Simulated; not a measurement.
# Ba4Bi4Zn2, r2SCAN: a self-consistent calculation at fixed positions

Program: an electronic-structure code (development build), plane waves with its own PAW datasets. The cell is strained, with displaced atoms. It was generated, and needn't be a real material.

## Input

Lengths are in Å, energies in eV and positions fractional. Keys for the starting density, mixing and convergence are left out.

```yaml
crystal:
  lattice:
    - [-0.096157, -0.24006, 6.584621]
    - [7.367942, -3.904606, 3.31842]
    - [7.247718, 3.478828, -3.512729]
  atoms:
    - { symbol: Ba, position: [0.300319, 0.063661, 0.658286] }
    - { symbol: Ba, position: [0.701773, 0.920448, 0.353055] }
    - { symbol: Ba, position: [0.204038, 0.661113, 0.082341] }
    - { symbol: Ba, position: [0.795745, 0.33586, 0.934194] }
    - { symbol: Bi, position: [0.293194, 0.824948, 0.405965] }
    - { symbol: Bi, position: [0.728791, 0.167035, 0.598949] }
    - { symbol: Bi, position: [0.210326, 0.405326, 0.820195] }
    - { symbol: Bi, position: [0.774609, 0.592595, 0.16342] }
    - { symbol: Zn, position: [0.233654, 0.499521, 0.491321] }
    - { symbol: Zn, position: [0.738635, 0.503032, 0.489945] }
kpoints:
  mp_grid: { grid: [4, 3, 3], shift: [0.0, 0.5, 0.0] }
magnetization:
  spin_polarized: false
scf:
  occupations: { method: gaussian, width: 0.2899 }
  lower_state_search: "off"
hamiltonian:
  pseudopotentials: { kind: paw }
  xc: r2scan
basis:
  ecutwfc: 500
```

## Result

- Free energy: -80161.6008 eV per cell, -8016.1601 eV per atom (its zero depends on the PAW datasets)
- Energy extrapolated to zero smearing: -80161.5776 eV per cell
- Valence electrons: 124
- k-points at the start of the run: 19
- Spin: not polarised

Electrons near each atom are the smooth valence density's integral over a sphere (radii in Å: Ba 1.40, Bi 1.40, Zn 1.40). The spheres may overlap, only waves up to 11 Å⁻¹ are summed, and the values aren't ionic charges.

| Atom | Electrons |
|---|---|
| Ba 1 | 7.38 |
| Ba 2 | 7.38 |
| Ba 3 | 7.41 |
| Ba 4 | 7.38 |
| Bi 5 | 13.04 |
| Bi 6 | 13.03 |
| Bi 7 | 13.06 |
| Bi 8 | 13.08 |
| Zn 9 | 11.26 |
| Zn 10 | 11.31 |

Long-wave Fourier components of the smooth valence density, as its integral over the cell times exp(-iG·r), in electrons:

| h k l | d, Å | Re | Im |
|---|---|---|---|
| 0 1 1 | 7.295 | 24.0 | 1.34 |
| 0 1 0 | 6.558 | -25.5 | 0.96 |
| 0 0 1 | 6.250 | -25.9 | -0.71 |
| 1 0 -1 | 6.062 | -0.46 | -0.66 |
| 1 1 0 | 5.922 | 0.63 | -2.18 |
| 1 1 -1 | 5.012 | 2.00 | 0.22 |
| 1 0 0 | 4.664 | 0.01 | 0.57 |
| 1 2 0 | 4.168 | 20.7 | -0.22 |
| 0 2 1 | 4.135 | -18.6 | -0.53 |
| 1 0 -2 | 4.095 | -19.2 | 3.60 |
| 1 -1 -1 | 4.045 | 21.1 | -2.03 |
| 1 -1 -2 | 3.969 | -0.12 | -0.56 |
| 0 1 2 | 3.907 | -16.9 | -0.18 |
| 1 2 1 | 3.852 | 1.24 | 2.44 |

This state isn't known to be the ground state.
